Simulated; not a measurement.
# Tb2Si4Co2, r2SCAN: a self-consistent calculation at fixed positions

Program: an electronic-structure code (development build), plane waves with its own PAW datasets. The cell is a known structure type with other elements put in, at an estimated volume. It was generated, and needn't be a real material.

## Input

Lengths are in Å, energies in eV and positions fractional. Keys for the starting density, mixing and convergence are left out.

```yaml
crystal:
  lattice:
    - [3.913613, 0.0, 0.0]
    - [1.956806, -7.988468, 0.0]
    - [0.0, 0.0, -3.875791]
  atoms:
    - { symbol: Tb, position: [0.108, 0.784, 0.75] }
    - { symbol: Tb, position: [0.892, 0.216, 0.25] }
    - { symbol: Si, position: [0.2534, 0.4932, 0.25] }
    - { symbol: Si, position: [0.7466, 0.5068, 0.75] }
    - { symbol: Si, position: [0.4581, 0.0838, 0.75] }
    - { symbol: Si, position: [0.5419, 0.9162, 0.25] }
    - { symbol: Co, position: [0.6801, 0.6398, 0.25] }
    - { symbol: Co, position: [0.3199, 0.3602, 0.75] }
kpoints:
  mp_grid: { grid: [5, 3, 5], shift: [0.5, 0.5, 0.5] }
magnetization:
  spin_polarized: false
scf:
  occupations: { method: fermi_dirac, width: 0.0453 }
hamiltonian:
  pseudopotentials: { kind: paw }
  xc: r2scan
basis:
  ecutwfc: 500
```

## Result

- Free energy: -32727.2716 eV per cell, -4090.9090 eV per atom (its zero depends on the PAW datasets)
- Energy extrapolated to zero smearing: -32727.2511 eV per cell
- Valence electrons: 88
- k-points at the start of the run: 38 (the crystal's symmetry wasn't imposed)
- Spin: not polarised

Electrons near each atom are the smooth valence density's integral over a sphere (radii in Å: Tb 1.40, Si 1.40, Co 1.39). The spheres may overlap, only waves up to 11 Å⁻¹ are summed, and the values aren't ionic charges.

| Atom | Electrons |
|---|---|
| Tb 1 | 16.90 |
| Tb 2 | 16.90 |
| Si 3 | 4.02 |
| Si 4 | 4.02 |
| Si 5 | 3.75 |
| Si 6 | 3.75 |
| Co 7 | 17.56 |
| Co 8 | 17.56 |

Long-wave Fourier components of the smooth valence density, as its integral over the cell times exp(-iG·r), in electrons:

| h k l | d, Å | Re | Im |
|---|---|---|---|
| 0 1 0 | 7.989 | -14.3 | 0.00 |
| 0 2 0 | 3.994 | -24.9 | 0.00 |
| 1 0 0 | 3.801 | 5.55 | 0.00 |
| 1 1 0 | 3.801 | 5.55 | 0.00 |
| 0 1 1 | 3.487 | -2.70 | 0.00 |
| 0 1 -1 | 3.487 | 2.70 | 0.00 |
| 1 -1 0 | 3.154 | 12.9 | 0.00 |
| 1 2 0 | 3.154 | 12.9 | 0.00 |
| 0 2 1 | 2.781 | -31.2 | 0.00 |
| 0 2 -1 | 2.781 | 31.2 | 0.00 |
| 1 0 1 | 2.714 | 33.9 | 0.00 |
| 1 0 -1 | 2.714 | -33.9 | 0.00 |
| 1 1 1 | 2.714 | -33.9 | 0.00 |
| 1 1 -1 | 2.714 | 33.9 | 0.00 |

This state isn't known to be the ground state.
